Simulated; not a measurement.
# SmSi2Ru2, PBE: a self-consistent calculation at fixed positions

Program: an electronic-structure code (development build), plane waves with its own PAW datasets. The cell is strained, with displaced atoms. It was generated, and needn't be a real material.

## Input

Lengths are in Å, energies in eV and positions fractional. Keys for the starting density, mixing and convergence are left out.

```yaml
crystal:
  lattice:
    - [0.008813, 4.216459, 0.005963]
    - [4.203481, 0.008813, -0.002912]
    - [2.109519, 2.105731, -4.86549]
  atoms:
    - { symbol: Sm, position: [0.007755, 0.019421, 0.991833], spin: 5.0 }
    - { symbol: Si, position: [0.373204, 0.383613, 0.263499], spin: 0.0 }
    - { symbol: Si, position: [0.609763, 0.641276, 0.738704], spin: 0.0 }
    - { symbol: Ru, position: [0.7774, 0.246358, 0.493997], spin: 2.0 }
    - { symbol: Ru, position: [0.248252, 0.7394, 0.494558], spin: 2.0 }
kpoints:
  mp_grid: { grid: [5, 5, 4], shift: [0.0, 0.5, 0.5] }
magnetization:
  spin_polarized: true
scf:
  occupations: { method: fermi_dirac }
hamiltonian:
  pseudopotentials: { kind: paw }
  xc: pbe
basis:
  ecutwfc: 420
```

## Result

- Free energy: -21277.3052 eV per cell, -4255.4610 eV per atom (its zero depends on the PAW datasets)
- Energy extrapolated to zero smearing: -21277.1573 eV per cell
- Valence electrons: 56
- k-points at the start of the run: 50
- Spin: collinear
- Total spin moment of the cell: about 5.7 μB

Electrons near each atom are the smooth valence density's integral over a sphere (radii in Å: Sm 1.40, Si 1.40, Ru 1.40). The spheres may overlap, only waves up to 11 Å⁻¹ are summed, and the values aren't ionic charges. The spin moments are the program's own, from other spheres that don't overlap.

| Atom | Electrons | Spin moment, μB |
|---|---|---|
| Sm 1 | 13.74 | 5.49 |
| Si 2 | 3.96 | 0.00 |
| Si 3 | 3.83 | 0.00 |
| Ru 4 | 15.41 | -0.04 |
| Ru 5 | 15.43 | -0.04 |

Long-wave Fourier components of the smooth valence density, as its integral over the cell times exp(-iG·r), in electrons:

| h k l | d, Å | Re | Im |
|---|---|---|---|
| 0 0 1 | 4.867 | -14.4 | -0.32 |
| 1 0 0 | 3.873 | 10.1 | -0.85 |
| 1 0 1 | 3.865 | 6.31 | 0.01 |
| 0 1 1 | 3.861 | 8.68 | -0.51 |
| 0 1 0 | 3.857 | 7.54 | -1.13 |
| 1 1 1 | 2.983 | -8.42 | -1.11 |
| 1 -1 0 | 2.971 | -8.30 | 3.38 |
| 1 0 -1 | 2.575 | 6.78 | -0.49 |
| 0 1 2 | 2.570 | 8.08 | -0.28 |
| 1 0 2 | 2.568 | 9.86 | 0.43 |
| 0 1 -1 | 2.567 | 8.63 | -1.34 |
| 1 1 0 | 2.545 | 23.3 | -1.80 |
| 1 1 2 | 2.542 | 23.1 | 0.10 |
| 1 -1 -1 | 2.539 | 23.1 | -2.47 |

This state isn't known to be the ground state. An open f shell has many self-consistent states, and a run often ends in a higher one.
